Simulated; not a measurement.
# Ga4, r2SCAN0: a self-consistent calculation at fixed positions

Program: an electronic-structure code (development build), plane waves with its own PAW datasets. The cell matches entry 8104301 of the Crystallography Open Database, at 0.987 times its volume per atom.

## Input

Lengths are in Å, energies in eV and positions fractional. Keys for the starting density, mixing and convergence are left out.

```yaml
crystal:
  lattice:
    - [2.248194, 3.805211, 0.0]
    - [2.248194, -3.805211, 0.0]
    - [0.0, 0.0, -4.490416]
  atoms:
    - { symbol: Ga, position: [0.1525, 0.8475, 0.9215] }
    - { symbol: Ga, position: [0.3475, 0.6525, 0.4215] }
    - { symbol: Ga, position: [0.8475, 0.1525, 0.0785] }
    - { symbol: Ga, position: [0.6525, 0.3475, 0.5785] }
kpoints:
  mp_grid: { grid: [3, 3, 3], shift: [0, 0, 0] }
magnetization:
  spin_polarized: false
scf:
  occupations: { method: fermi_dirac }
hamiltonian:
  pseudopotentials: { kind: paw }
  xc: r2scan0
basis:
  ecutwfc: 500
```

## Result

The hybrid ran on the mesh above. Its free energy and density were then corrected to a 5×5×4 mesh, by adding the change that an r2SCAN run showed between the two meshes.

- Free energy: -15156.3538 eV per cell, -3789.0885 eV per atom (its zero depends on the PAW datasets)
- Valence electrons: 52
- k-points at the start of the run: 8
- Spin: not polarised

Electrons near each atom are the smooth valence density's integral over a sphere (radii in Å: Ga 1.40). The spheres may overlap, only waves up to 11 Å⁻¹ are summed, and the values aren't ionic charges.

| Atom | Electrons |
|---|---|
| Ga 1 | 12.06 |
| Ga 2 | 12.06 |
| Ga 3 | 12.06 |
| Ga 4 | 12.06 |

Long-wave Fourier components of the smooth valence density, as its integral over the cell times exp(-iG·r), in electrons:

| h k l | d, Å | Re | Im |
|---|---|---|---|
| 1 -1 0 | 3.805 | -13.7 | 0.00 |
| 0 1 1 | 2.932 | 18.2 | 0.00 |
| 0 1 -1 | 2.932 | 18.2 | 0.00 |
| 1 0 1 | 2.932 | 18.2 | 0.00 |
| 1 0 -1 | 2.932 | 18.2 | 0.00 |
| 1 -1 1 | 2.903 | 15.9 | 0.00 |
| 1 -1 -1 | 2.903 | -15.9 | 0.00 |
| 1 1 0 | 2.248 | 30.3 | 0.00 |
| 0 0 2 | 2.245 | 16.7 | 0.00 |
| 1 -2 1 | 1.982 | -23.3 | 0.00 |
| 1 -2 -1 | 1.982 | -23.3 | 0.00 |
| 2 -1 1 | 1.982 | -23.3 | 0.00 |
| 2 -1 -1 | 1.982 | -23.3 | 0.00 |
| 0 1 2 | 1.942 | -18.4 | 0.00 |

This state isn't known to be the ground state.
